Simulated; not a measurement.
# Rh4Te4, r2SCAN: a self-consistent calculation at fixed positions

Program: an electronic-structure code (development build), plane waves with its own PAW datasets. The cell is a known structure type with other elements put in, at an estimated volume. It was generated, and needn't be a real material.

## Input

Lengths are in Å, energies in eV and positions fractional. Keys for the starting density, mixing and convergence are left out.

```yaml
crystal:
  lattice:
    - [6.591681, 0.0, 0.0]
    - [0.0, 6.195119, 0.0]
    - [0.0, 0.0, 4.034321]
  atoms:
    - { symbol: Rh, position: [0.192, 0.01, 0.25] }
    - { symbol: Rh, position: [0.808, 0.99, 0.75] }
    - { symbol: Rh, position: [0.692, 0.49, 0.75] }
    - { symbol: Rh, position: [0.308, 0.51, 0.25] }
    - { symbol: Te, position: [0.59, 0.195, 0.25] }
    - { symbol: Te, position: [0.41, 0.805, 0.75] }
    - { symbol: Te, position: [0.09, 0.305, 0.75] }
    - { symbol: Te, position: [0.91, 0.695, 0.25] }
kpoints:
  mp_grid: { grid: [3, 3, 5], shift: [0.5, 0.0, 0.5] }
magnetization:
  spin_polarized: false
scf:
  occupations: { method: fermi_dirac }
  lower_state_search: "off"
hamiltonian:
  pseudopotentials: { kind: paw }
  xc: r2scan
basis:
  ecutwfc: 500
```

## Result

- Free energy: -53642.1554 eV per cell, -6705.2694 eV per atom (its zero depends on the PAW datasets)
- Energy extrapolated to zero smearing: -53642.0616 eV per cell
- Valence electrons: 132
- k-points at the start of the run: 12
- Spin: not polarised

Electrons near each atom are the smooth valence density's integral over a sphere (radii in Å: Rh 1.40, Te 1.40). The spheres may overlap, only waves up to 11 Å⁻¹ are summed, and the values aren't ionic charges.

| Atom | Electrons |
|---|---|
| Rh 1 | 16.22 |
| Rh 2 | 16.22 |
| Rh 3 | 16.22 |
| Rh 4 | 16.22 |
| Te 5 | 14.13 |
| Te 6 | 14.13 |
| Te 7 | 14.13 |
| Te 8 | 14.13 |

Long-wave Fourier components of the smooth valence density, as the integral over the cell of the density times exp(-iG·r), in electrons:

| h k l | d, Å | Re | Im |
|---|---|---|---|
| 1 1 0 | 4.514 | 5.54 | 0.00 |
| 1 -1 0 | 4.514 | 5.54 | 0.00 |
| 1 0 1 | 3.441 | -22.2 | 0.00 |
| 1 0 -1 | 3.441 | 22.2 | 0.00 |
| 2 0 0 | 3.296 | -17.3 | 0.00 |
| 0 2 0 | 3.098 | 14.3 | 0.00 |
| 1 1 1 | 3.008 | 28.8 | 0.00 |
| 1 1 -1 | 3.008 | -28.8 | 0.00 |
| 1 -1 1 | 3.008 | -28.8 | 0.00 |
| 1 -1 -1 | 3.008 | 28.8 | 0.00 |
| 2 1 0 | 2.910 | -32.7 | 0.00 |
| 2 -1 0 | 2.910 | 32.7 | 0.00 |
| 1 2 0 | 2.804 | 7.30 | 0.00 |
| 1 -2 0 | 2.804 | -7.30 | 0.00 |

This state isn't known to be the ground state.
